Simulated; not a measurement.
# Ag2InLa, PBEsol with spin-orbit coupling: a self-consistent calculation at fixed positions

Program: an electronic-structure code (development build), plane waves with its own PAW datasets. The cell is strained, with displaced atoms. It was generated, and needn't be a real material.

## Input

Lengths are in Å, energies in eV and positions fractional. Keys for the starting density, mixing and convergence are left out.

```yaml
crystal:
  lattice:
    - [0.013391, 3.663857, 3.520868]
    - [3.387275, 0.085559, 3.4487]
    - [3.445704, 3.650118, 0.02713]
  atoms:
    - { symbol: Ag, position: [0.275548, 0.260294, 0.250165] }
    - { symbol: Ag, position: [0.77749, 0.787258, 0.739798] }
    - { symbol: In, position: [0.95409, 0.009792, 0.03851] }
    - { symbol: La, position: [0.466467, 0.484917, 0.508175] }
kpoints:
  mp_grid: { grid: [5, 5, 5], shift: [0.5, 0.0, 0.5] }
magnetization:
  noncollinear: true
  spin_orbit: true
scf:
  occupations: { method: fermi_dirac }
hamiltonian:
  pseudopotentials: { kind: paw_fr }
  xc: pbesol
basis:
  ecutwfc: 420
```

## Result

- Free energy: -26743.7519 eV per cell, -6685.9380 eV per atom (its zero depends on the PAW datasets)
- Energy extrapolated to zero smearing: -26743.7242 eV per cell
- Valence electrons: 62
- k-points at the start of the run: 63
- Spin: spinor wavefunctions, with every site's spin moment under 0.01 μB

Electrons near each atom are the smooth valence density's integral over a sphere (radii in Å: Ag 1.40, In 1.40, La 1.40). The spheres may overlap, only waves up to 11 Å⁻¹ are summed, and the values aren't ionic charges.

| Atom | Electrons |
|---|---|
| Ag 1 | 18.20 |
| Ag 2 | 18.21 |
| In 3 | 11.56 |
| La 4 | 8.38 |

Long-wave Fourier components of the smooth valence density, as the integral over the cell of the density times exp(-iG·r), in electrons:

| h k l | d, Å | Re | Im |
|---|---|---|---|
| 1 1 1 | 4.081 | 1.87 | -1.20 |
| 1 0 0 | 4.063 | 3.28 | 1.38 |
| 0 0 1 | 4.044 | 2.12 | -1.98 |
| 0 1 0 | 3.954 | 5.89 | -1.51 |
| 1 0 1 | 3.612 | -14.1 | 5.08 |
| 1 1 0 | 3.470 | -13.2 | 12.0 |
| 0 1 1 | 3.409 | -14.4 | 0.93 |
| 2 1 1 | 2.539 | 28.3 | -6.58 |
| 1 1 2 | 2.506 | 29.7 | -6.47 |
| 0 1 -1 | 2.468 | 29.5 | -2.33 |
| 1 -1 0 | 2.454 | 29.5 | 2.04 |
| 1 0 -1 | 2.448 | 28.5 | -0.42 |
| 1 2 1 | 2.416 | 27.0 | -8.31 |
| 2 1 2 | 2.186 | 4.06 | -0.85 |

This state isn't known to be the ground state.
